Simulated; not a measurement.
# Ba2S4Se, a composed functional: a self-consistent calculation at fixed positions

Program: an electronic-structure code (development build), plane waves with its own PAW datasets. The cell is a crystal's, with a point defect. It was generated, and needn't be a real material.

## Input

Lengths are in Å, energies in eV and positions fractional. Keys for the starting density, mixing and convergence are left out.

```yaml
crystal:
  lattice:
    - [0.033602, 5.268837, 0.062731]
    - [5.026341, -2.60143, 0.080198]
    - [-0.581281, 2.526936, -7.976769]
  atoms:
    - { symbol: Ba, position: [0.153274, 0.77338, 0.75485] }
    - { symbol: Ba, position: [0.8424, 0.226901, 0.233962] }
    - { symbol: S, position: [0.566212, 0.334248, 0.984837] }
    - { symbol: S, position: [0.202432, 0.198774, 0.526985] }
    - { symbol: S, position: [0.49033, 0.704276, 0.027534] }
    - { symbol: S, position: [0.786796, 0.791241, 0.489275] }
    - { symbol: Se, position: [0.467017, 0.364852, 0.79603] }
kpoints:
  mp_grid: { grid: [4, 4, 3], shift: [0.5, 0.0, 0.5] }
magnetization:
  spin_polarized: false
scf:
  occupations: { method: gaussian, width: 0.0435 }
  lower_state_search: "off"
hamiltonian:
  pseudopotentials: { kind: paw }
  xc: { exchange: r2scan, correlation: pbe }
basis:
  ecutwfc: 500
```

## Result

- Free energy: -21033.2644 eV per cell, -3004.7521 eV per atom (its zero depends on the PAW datasets)
- Energy extrapolated to zero smearing: -21033.2597 eV per cell
- Valence electrons: 60
- k-points at the start of the run: 24
- Spin: not polarised

Electrons near each atom are the smooth valence density's integral over a sphere (radii in Å: Ba 1.40, S 1.32, Se 1.40). The spheres may overlap, only waves up to 11 Å⁻¹ are summed, and the values aren't ionic charges.

| Atom | Electrons |
|---|---|
| Ba 1 | 7.36 |
| Ba 2 | 7.29 |
| S 3 | 5.94 |
| S 4 | 5.18 |
| S 5 | 5.39 |
| S 6 | 5.15 |
| Se 7 | 15.77 |

Long-wave Fourier components of the smooth valence density, as its integral over the cell times exp(-iG·r), in electrons:

| h k l | d, Å | Re | Im |
|---|---|---|---|
| 0 0 1 | 7.991 | 5.19 | 14.6 |
| 0 1 0 | 5.021 | -8.06 | -9.64 |
| 1 0 0 | 4.579 | -12.3 | -1.14 |
| 1 -1 1 | 4.487 | 12.0 | 8.53 |
| 0 1 -1 | 4.449 | -8.26 | 5.26 |
| 1 -1 0 | 4.433 | 11.7 | -8.00 |
| 1 0 1 | 4.417 | -0.52 | -10.8 |
| 0 1 1 | 4.078 | -6.74 | -10.7 |
| 0 0 2 | 3.996 | -6.31 | 4.85 |
| 1 0 -1 | 3.641 | -21.8 | 11.3 |
| 1 -1 2 | 3.541 | 12.1 | 11.1 |
| 1 -1 -1 | 3.462 | -16.5 | -11.1 |
| 1 0 2 | 3.407 | 1.39 | -2.81 |
| 0 1 -2 | 3.284 | 0.74 | 12.0 |

This state isn't known to be the ground state.
